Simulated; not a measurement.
# TlAlF4, PBE: a self-consistent calculation at fixed positions

Program: an electronic-structure code (development build), plane waves with its own PAW datasets. The cell matches entry 1000222 of the Crystallography Open Database, at 0.976 times its volume per atom.

## Input

Lengths are in Å, energies in eV and positions fractional. Keys for the starting density, mixing and convergence are left out.

```yaml
crystal:
  lattice:
    - [3.62026, 0.0, 0.0]
    - [0.0, 3.62026, 0.0]
    - [0.0, 0.0, 6.362836]
  atoms:
    - { symbol: Tl, position: [0.5, 0.5, 0.5] }
    - { symbol: Al, position: [0.0, 0.0, 0.0] }
    - { symbol: F, position: [0.5, 0.0, 0.0] }
    - { symbol: F, position: [0.0, 0.5, 0.0] }
    - { symbol: F, position: [0.0, 0.0, 0.2737] }
    - { symbol: F, position: [0.0, 0.0, 0.7263] }
kpoints:
  mp_grid: { grid: [5, 5, 3], shift: [0.0, 0.0, 0.5] }
magnetization:
  spin_polarized: false
scf:
  occupations: { method: gaussian, width: 0.011 }
  lower_state_search: "off"
hamiltonian:
  pseudopotentials: { kind: paw }
  xc: pbe
basis:
  ecutwfc: 420
```

## Result

- Free energy: -15221.7489 eV per cell, -2536.9582 eV per atom (its zero depends on the PAW datasets)
- Energy extrapolated to zero smearing: -15221.7489 eV per cell
- Valence electrons: 44
- k-points at the start of the run: 12
- Spin: not polarised

Electrons near each atom are the smooth valence density's integral over a sphere (radii in Å: Tl 1.40, Al 1.40, F 0.96). The spheres may overlap, only waves up to 11 Å⁻¹ are summed, and the values aren't ionic charges.

| Atom | Electrons |
|---|---|
| Tl 1 | 11.09 |
| Al 2 | 5.04 |
| F 3 | 6.83 |
| F 4 | 6.83 |
| F 5 | 6.77 |
| F 6 | 6.77 |

Long-wave Fourier components of the smooth valence density, as its integral over the cell times exp(-iG·r), in electrons:

| h k l | d, Å | Re | Im |
|---|---|---|---|
| 0 0 1 | 6.363 | 2.35 | 0.00 |
| 0 1 0 | 3.620 | 4.57 | 0.00 |
| 1 0 0 | 3.620 | 4.57 | 0.00 |
| 0 0 2 | 3.181 | 8.27 | 0.00 |
| 0 1 1 | 3.147 | 6.05 | 0.00 |
| 0 1 -1 | 3.147 | 6.05 | 0.00 |
| 1 0 1 | 3.147 | 6.05 | 0.00 |
| 1 0 -1 | 3.147 | 6.05 | 0.00 |
| 1 1 0 | 2.560 | 5.92 | 0.00 |
| 1 -1 0 | 2.560 | 5.92 | 0.00 |
| 0 1 2 | 2.390 | -14.3 | 0.00 |
| 0 1 -2 | 2.390 | -14.3 | 0.00 |
| 1 0 2 | 2.390 | -14.3 | 0.00 |
| 1 0 -2 | 2.390 | -14.3 | 0.00 |

This state isn't known to be the ground state.
